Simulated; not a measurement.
# TeK2, r2SCAN: a self-consistent calculation at fixed positions

Program: an electronic-structure code (development build), plane waves with its own PAW datasets. The cell is strained, with displaced atoms. It was generated, and needn't be a real material.

## Input

Lengths are in Å, energies in eV and positions fractional. Keys for the starting density, mixing and convergence are left out.

```yaml
crystal:
  lattice:
    - [0.031054, 3.975389, 4.037484]
    - [4.062566, 0.039311, 4.029227]
    - [4.068454, 3.97302, 0.033423]
  atoms:
    - { symbol: Te, position: [0.999519, 0.0226, 0.987686] }
    - { symbol: K, position: [0.247814, 0.276724, 0.235367] }
    - { symbol: K, position: [0.754985, 0.746461, 0.701691] }
kpoints:
  mp_grid: { grid: [4, 4, 4], shift: [0.0, 0.0, 0.5] }
magnetization:
  spin_polarized: false
scf:
  occupations: { method: fermi_dirac }
  lower_state_search: "off"
hamiltonian:
  pseudopotentials: { kind: paw }
  xc: r2scan
basis:
  ecutwfc: 500
```

## Result

- Free energy: -10083.3607 eV per cell, -3361.1202 eV per atom (its zero depends on the PAW datasets)
- Energy extrapolated to zero smearing: -10083.3607 eV per cell
- Valence electrons: 34
- k-points at the start of the run: 32
- Spin: not polarised

Electrons near each atom are the smooth valence density's integral over a sphere (radii in Å: Te 1.40, K 1.40). The spheres may overlap, only waves up to 11 Å⁻¹ are summed, and the values aren't ionic charges.

| Atom | Electrons |
|---|---|
| Te 1 | 14.20 |
| K 2 | 7.84 |
| K 3 | 7.85 |

Long-wave Fourier components of the smooth valence density, as the integral over the cell of the density times exp(-iG·r), in electrons:

| h k l | d, Å | Re | Im |
|---|---|---|---|
| 1 1 1 | 4.666 | 15.2 | -0.52 |
| 1 0 0 | 4.619 | 13.1 | 0.04 |
| 0 0 1 | 4.615 | 11.3 | 0.70 |
| 0 1 0 | 4.605 | 11.4 | -1.72 |
| 0 1 1 | 4.050 | -0.36 | -2.28 |
| 1 1 0 | 4.016 | -0.73 | -0.61 |
| 1 0 1 | 3.954 | -0.48 | -1.37 |
| 1 2 1 | 2.861 | 18.1 | -1.40 |
| 1 0 -1 | 2.843 | 18.2 | -2.61 |
| 1 1 2 | 2.842 | 17.6 | 2.99 |
| 2 1 1 | 2.833 | 18.3 | 0.50 |
| 1 -1 0 | 2.816 | 18.1 | 1.88 |
| 0 1 -1 | 2.803 | 17.6 | -4.43 |
| 1 2 2 | 2.448 | 4.56 | -1.68 |

This state isn't known to be the ground state.
